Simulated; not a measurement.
# W2O4, r2SCAN +U with spin-orbit coupling: a self-consistent calculation at fixed positions

Program: an electronic-structure code (development build), plane waves with its own PAW datasets. The cell is a known structure type with other elements put in, at an estimated volume. It was generated, and needn't be a real material.

## Input

Lengths are in Å, energies in eV and positions fractional. Keys for the starting density, mixing and convergence are left out.

```yaml
crystal:
  lattice:
    - [4.78352371, 0.0, 0.0]
    - [0.0, 4.78352371, 0.0]
    - [0.0, 0.0, 3.14445733]
  atoms:
    - { symbol: W, position: [0.0, 0.0, 0.0] }
    - { symbol: W, position: [0.5, 0.5, 0.5] }
    - { symbol: O, position: [0.304, 0.304, 0.0] }
    - { symbol: O, position: [0.696, 0.696, 0.0] }
    - { symbol: O, position: [0.804, 0.196, 0.5] }
    - { symbol: O, position: [0.196, 0.804, 0.5] }
kpoints:
  mp_grid: { grid: [4, 4, 6], shift: [0.0, 0.0, 0.5] }
magnetization:
  noncollinear: true
  spin_orbit: true
scf:
  occupations: { method: gaussian, width: 0.0665 }
hamiltonian:
  pseudopotentials: { kind: paw_fr }
  xc: r2scan
  hubbard:
    projectors: all-electron-ortho-atomic
    sites: [{ species: W, l: d, u_eff: 2.71 }]
basis:
  ecutwfc: 500
```

## Result

- Free energy: -23014.7068 eV per cell, -3835.7845 eV per atom (its zero depends on the PAW datasets)
- Energy extrapolated to zero smearing: -23014.7068 eV per cell
- Valence electrons: 52
- k-points at the start of the run: 18
- Spin: spinor wavefunctions, with every site's spin moment under 0.01 μB

Electrons near each atom are the smooth valence density's integral over a sphere (radii in Å: W 1.40, O 0.95). The spheres may overlap, only waves up to 11 Å⁻¹ are summed, and the values aren't ionic charges.

| Atom | Electrons |
|---|---|
| W 1 | 12.60 |
| W 2 | 12.60 |
| O 3 | 5.82 |
| O 4 | 5.82 |
| O 5 | 5.82 |
| O 6 | 5.82 |

Eigenvalues of the Hubbard occupation matrices (spin and orbital together):

- W 1 5d: 0.19 0.19 0.24 0.24 0.30 0.30 0.33 0.33 0.91 0.91
- W 2 5d: 0.19 0.19 0.24 0.24 0.30 0.30 0.33 0.33 0.91 0.91

Long-wave Fourier components of the smooth valence density, as its integral over the cell times exp(-iG·r), in electrons:

| h k l | d, Å | Re | Im |
|---|---|---|---|
| 1 1 0 | 3.382 | 18.2 | 0.00 |
| 1 -1 0 | 3.382 | 18.2 | 0.00 |
| 0 1 1 | 2.628 | 6.93 | 0.00 |
| 0 1 -1 | 2.628 | 6.93 | 0.00 |
| 1 0 1 | 2.628 | 6.93 | 0.00 |
| 1 0 -1 | 2.628 | 6.93 | 0.00 |
| 0 2 0 | 2.392 | -0.82 | 0.00 |
| 2 0 0 | 2.392 | -0.82 | 0.00 |
| 1 1 1 | 2.303 | -12.7 | 0.00 |
| 1 1 -1 | 2.303 | -12.7 | 0.00 |
| 1 -1 1 | 2.303 | 12.7 | 0.00 |
| 1 -1 -1 | 2.303 | 12.7 | 0.00 |
| 1 2 0 | 2.139 | 8.19 | 0.00 |
| 1 -2 0 | 2.139 | -8.19 | 0.00 |

A later search on this cell and these settings reached a state 292 meV per atom lower, so the state above isn't the ground state.
